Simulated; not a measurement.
# Bi2Se2Tl, PBE: a self-consistent calculation at fixed positions

Program: an electronic-structure code (development build), plane waves with its own PAW datasets. The cell is a known structure type with other elements put in, at an estimated volume. It was generated, and needn't be a real material.

## Input

Lengths are in Å, energies in eV and positions fractional. Keys for the starting density, mixing and convergence are left out.

```yaml
crystal:
  lattice:
    - [4.125628, 0.0, 0.0]
    - [-2.062814, 3.572904, 0.0]
    - [-2.062814, 1.190968, 9.57912]
  atoms:
    - { symbol: Bi, position: [0.39806, 0.60194, 0.19418] }
    - { symbol: Bi, position: [0.60194, 0.39806, 0.80582] }
    - { symbol: Se, position: [0.2116, 0.7884, 0.6348] }
    - { symbol: Se, position: [0.7884, 0.2116, 0.3652] }
    - { symbol: Tl, position: [0.0, 0.0, 0.0] }
kpoints:
  mp_grid: { grid: [5, 5, 2], shift: [0.0, 0.0, 0.0] }
magnetization:
  spin_polarized: false
scf:
  occupations: { method: fermi_dirac, width: 0.1119 }
  lower_state_search: "off"
hamiltonian:
  pseudopotentials: { kind: paw }
  xc: pbe
basis:
  ecutwfc: 420
```

## Result

- Free energy: -47174.6642 eV per cell, -9434.9328 eV per atom (its zero depends on the PAW datasets)
- Energy extrapolated to zero smearing: -47174.5872 eV per cell
- Valence electrons: 75
- k-points at the start of the run: 18
- Spin: not polarised

Electrons near each atom are the smooth valence density's integral over a sphere (radii in Å: Bi 1.40, Se 1.40, Tl 1.40). The spheres may overlap, only waves up to 11 Å⁻¹ are summed, and the values aren't ionic charges.

| Atom | Electrons |
|---|---|
| Bi 1 | 12.80 |
| Bi 2 | 12.80 |
| Se 3 | 14.82 |
| Se 4 | 14.82 |
| Tl 5 | 11.45 |

Long-wave Fourier components of the smooth valence density, as its integral over the cell times exp(-iG·r), in electrons:

| h k l | d, Å | Re | Im |
|---|---|---|---|
| 0 0 1 | 9.579 | 1.30 | 0.00 |
| 0 0 2 | 4.790 | -10.6 | 0.00 |
| 0 1 0 | 3.546 | -0.94 | 0.00 |
| 1 0 0 | 3.546 | -0.94 | 0.00 |
| 1 -1 -1 | 3.546 | -0.93 | 0.00 |
| 0 1 1 | 3.467 | -7.87 | 0.00 |
| 1 0 -1 | 3.467 | -7.87 | 0.00 |
| 1 -1 0 | 3.467 | -7.87 | 0.00 |
| 0 1 -1 | 3.199 | 6.20 | 0.00 |
| 1 0 1 | 3.199 | 6.20 | 0.00 |
| 1 -1 -2 | 3.199 | 6.21 | 0.00 |
| 0 0 3 | 3.193 | 11.4 | 0.00 |
| 0 1 2 | 3.034 | 43.2 | 0.00 |
| 1 0 -2 | 3.034 | 43.2 | 0.00 |

This state isn't known to be the ground state.
